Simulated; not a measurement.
# C6Sn2, PBE0: a self-consistent calculation at fixed positions

Program: an electronic-structure code (development build), plane waves with its own PAW datasets. The cell is a known structure type with other elements put in, then strained and with its atoms displaced. It was generated, and needn't be a real material.

## Input

Lengths are in Å, energies in eV and positions fractional. Keys for the starting density, mixing and convergence are left out.

```yaml
crystal:
  lattice:
    - [3.103862, 1.778111, 3.042759]
    - [-3.096581, 1.791944, 3.026685]
    - [0.015621, -3.53852, 3.015554]
  atoms:
    - { symbol: C, position: [0.794965, 0.247447, 0.791531] }
    - { symbol: C, position: [0.80148, 0.797056, 0.259573] }
    - { symbol: C, position: [0.252295, 0.788327, 0.79642] }
    - { symbol: C, position: [0.211774, 0.752263, 0.198909] }
    - { symbol: C, position: [0.737303, 0.198566, 0.198315] }
    - { symbol: C, position: [0.197524, 0.202161, 0.757524] }
    - { symbol: Sn, position: [0.261643, 0.259603, 0.265219] }
    - { symbol: Sn, position: [0.750453, 0.743891, 0.737256] }
kpoints:
  mp_grid: { grid: [2, 2, 3], shift: [0, 0, 0] }
magnetization:
  spin_polarized: false
scf:
  occupations: { method: fermi_dirac }
hamiltonian:
  pseudopotentials: { kind: paw }
  xc: pbe0
basis:
  ecutwfc: 420
```

## Result

The hybrid ran on the mesh above. Its free energy and density were then corrected to a 4×4×4 mesh, by adding the change that a PBE run showed between the two meshes.

- Free energy: -13541.1108 eV per cell, -1692.6388 eV per atom (its zero depends on the PAW datasets)
- Valence electrons: 52
- k-points at the start of the run: 8
- Spin: not polarised

Electrons near each atom are the smooth valence density's integral over a sphere (radii in Å: C 1.06, Sn 1.40). The spheres may overlap, only waves up to 11 Å⁻¹ are summed, and the values aren't ionic charges.

| Atom | Electrons |
|---|---|
| C 1 | 3.49 |
| C 2 | 3.48 |
| C 3 | 3.45 |
| C 4 | 3.48 |
| C 5 | 3.48 |
| C 6 | 3.46 |
| Sn 7 | 12.30 |
| Sn 8 | 12.30 |

Long-wave Fourier components of the smooth valence density, as its integral over the cell times exp(-iG·r), in electrons:

| h k l | d, Å | Re | Im |
|---|---|---|---|
| 1 0 0 | 4.625 | 2.48 | -0.03 |
| 0 1 0 | 4.620 | 2.54 | 0.09 |
| 0 0 1 | 4.579 | 1.68 | 0.12 |
| 1 0 1 | 3.469 | -12.5 | 0.77 |
| 1 1 0 | 3.468 | -12.2 | 1.15 |
| 0 1 1 | 3.448 | -12.1 | -0.05 |
| 1 -1 0 | 3.100 | 12.3 | -0.34 |
| 0 1 -1 | 3.086 | 12.3 | -0.08 |
| 1 0 -1 | 3.074 | 12.3 | -1.08 |
| 1 1 1 | 3.028 | 10.3 | -0.01 |
| 1 -1 1 | 2.575 | -3.34 | 0.03 |
| 1 -1 -1 | 2.559 | -3.22 | 0.08 |
| 1 1 -1 | 2.559 | -1.93 | -0.13 |
| 2 0 0 | 2.312 | -20.7 | 0.85 |

This state isn't known to be the ground state.
